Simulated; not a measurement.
# KYbMg2, r2SCAN: a self-consistent calculation at fixed positions

Program: an electronic-structure code (development build), plane waves with its own PAW datasets. The cell is a known structure type with other elements put in, at an estimated volume. It was generated, and needn't be a real material.

## Input

Lengths are in Å, energies in eV and positions fractional. Keys for the starting density, mixing and convergence are left out.

```yaml
crystal:
  lattice:
    - [1.931893, 3.346136, 0.0]
    - [-1.931893, 3.346136, 0.0]
    - [-1.931893, 1.115376, 7.110709]
  atoms:
    - { symbol: K, position: [0.5, 0.0, 0.5] }
    - { symbol: Yb, position: [0.0, 0.0, 0.0] }
    - { symbol: Mg, position: [0.2653, 0.4694, 0.7959] }
    - { symbol: Mg, position: [0.7347, 0.5306, 0.2041] }
kpoints:
  mp_grid: { grid: [5, 6, 3], shift: [0.5, 0.5, 0.5] }
magnetization:
  spin_polarized: false
scf:
  occupations: { method: fermi_dirac }
  lower_state_search: standard
hamiltonian:
  pseudopotentials: { kind: paw }
  xc: r2scan
basis:
  ecutwfc: 500
```

## Result

- Free energy: -19196.0803 eV per cell, -4799.0201 eV per atom (its zero depends on the PAW datasets)
- Energy extrapolated to zero smearing: -19195.9886 eV per cell
- Valence electrons: 53
- k-points at the start of the run: 45
- Spin: not polarised

Electrons near each atom are the smooth valence density's integral over a sphere (radii in Å: K 1.40, Yb 1.40, Mg 1.40). The spheres may overlap, only waves up to 11 Å⁻¹ are summed, and the values aren't ionic charges.

| Atom | Electrons |
|---|---|
| K 1 | 7.98 |
| Yb 2 | 22.38 |
| Mg 3 | 9.18 |
| Mg 4 | 9.18 |

Long-wave Fourier components of the smooth valence density, as its integral over the cell times exp(-iG·r), in electrons:

| h k l | d, Å | Re | Im |
|---|---|---|---|
| 0 0 1 | 7.111 | 19.6 | 0.00 |
| 0 0 2 | 3.555 | 10.9 | 0.00 |
| 0 1 1 | 3.306 | 10.4 | 0.00 |
| 1 1 0 | 3.306 | 10.4 | 0.00 |
| 1 0 0 | 3.306 | 10.4 | 0.00 |
| 0 1 0 | 3.193 | 8.07 | 0.00 |
| 1 1 1 | 3.193 | 8.07 | 0.00 |
| 1 0 -1 | 3.193 | 8.07 | 0.00 |
| 0 1 2 | 2.834 | 33.2 | 0.00 |
| 1 0 1 | 2.834 | 33.2 | 0.00 |
| 1 1 -1 | 2.834 | 33.2 | 0.00 |
| 0 1 -1 | 2.633 | 4.48 | 0.00 |
| 1 0 -2 | 2.633 | 4.48 | 0.00 |
| 1 1 2 | 2.633 | 4.47 | 0.00 |

This state isn't known to be the ground state.
